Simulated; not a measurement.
# Cr2Gd2Ag2, a composed functional: a self-consistent calculation at fixed positions

Program: an electronic-structure code (development build), plane waves with its own PAW datasets. The cell is a known structure type with other elements put in, at an estimated volume. It was generated, and needn't be a real material.

## Input

Lengths are in Å, energies in eV and positions fractional. Keys for the starting density, mixing and convergence are left out.

```yaml
crystal:
  lattice:
    - [4.41653053, 0.0, 0.0]
    - [-2.20826477, 3.82482978, 0.0]
    - [0.0, 0.0, 6.89112095]
  atoms:
    - { symbol: Cr, position: [0.3333, 0.6667, 0.279], spin: 3.0 }
    - { symbol: Cr, position: [0.6666, 0.3333, 0.779], spin: -3.0 }
    - { symbol: Gd, position: [0.0, 0.0, 0.0], spin: 7.0 }
    - { symbol: Gd, position: [0.0, 0.0, 0.5], spin: -7.0 }
    - { symbol: Ag, position: [0.3333, 0.6667, 0.685], spin: 0.0 }
    - { symbol: Ag, position: [0.6666, 0.3333, 0.185], spin: 0.0 }
kpoints:
  mp_grid: { grid: [3, 3, 2], shift: [0, 0, 0] }
magnetization:
  spin_polarized: true
scf:
  occupations: { method: gaussian, width: 0.1775 }
hamiltonian:
  pseudopotentials: { kind: paw }
  xc:
    exchange: hjs_pbesol
    correlation: pbesol
    exx: { coeff: 0.27, omega: 0.276 }
basis:
  ecutwfc: 420
```

## Result

The hybrid ran on the mesh above. Its free energy and density were then corrected to a 5×5×3 mesh, by adding the change that a PBEsol run showed between the two meshes.

- Free energy: -40324.6009 eV per cell, -6720.7668 eV per atom (its zero depends on the PAW datasets)
- Valence electrons: 102
- k-points at the start of the run: 10
- Spin: collinear
- Total spin moment of the cell: about 0.0 μB

Electrons near each atom are the smooth valence density's integral over a sphere (radii in Å: Cr 1.40, Gd 1.40, Ag 1.40). The spheres may overlap, only waves up to 11 Å⁻¹ are summed, and the values aren't ionic charges. The spin moments are the program's own, from other spheres that don't overlap.

| Atom | Electrons | Spin moment, μB |
|---|---|---|
| Cr 1 | 13.31 | 3.83 |
| Cr 2 | 13.31 | -3.83 |
| Gd 3 | 15.83 | 7.06 |
| Gd 4 | 15.83 | -7.06 |
| Ag 5 | 18.44 | -0.06 |
| Ag 6 | 18.44 | 0.06 |

Long-wave Fourier components of the smooth valence density, as its integral over the cell times exp(-iG·r), in electrons:

| h k l | d, Å | Re | Im |
|---|---|---|---|
| 0 1 0 | 3.825 | -0.54 | 0.00 |
| 1 0 0 | 3.825 | -0.55 | -0.01 |
| 1 -1 0 | 3.825 | -0.55 | -0.01 |
| 0 0 2 | 3.446 | -14.9 | -12.9 |
| 0 1 1 | 3.344 | -4.46 | -12.5 |
| 0 1 -1 | 3.344 | 4.46 | -12.5 |
| 1 0 1 | 3.344 | 4.46 | 12.5 |
| 1 0 -1 | 3.344 | -4.47 | 12.5 |
| 1 -1 1 | 3.344 | -4.46 | -12.5 |
| 1 -1 -1 | 3.344 | 4.47 | -12.5 |
| 0 1 2 | 2.560 | 33.1 | 5.04 |
| 0 1 -2 | 2.560 | 33.1 | -5.04 |
| 1 0 2 | 2.560 | 33.1 | 5.05 |
| 1 0 -2 | 2.560 | 33.1 | -5.04 |

A later search on this cell and these settings reached a state 46 meV per atom lower, so the state above isn't the ground state.
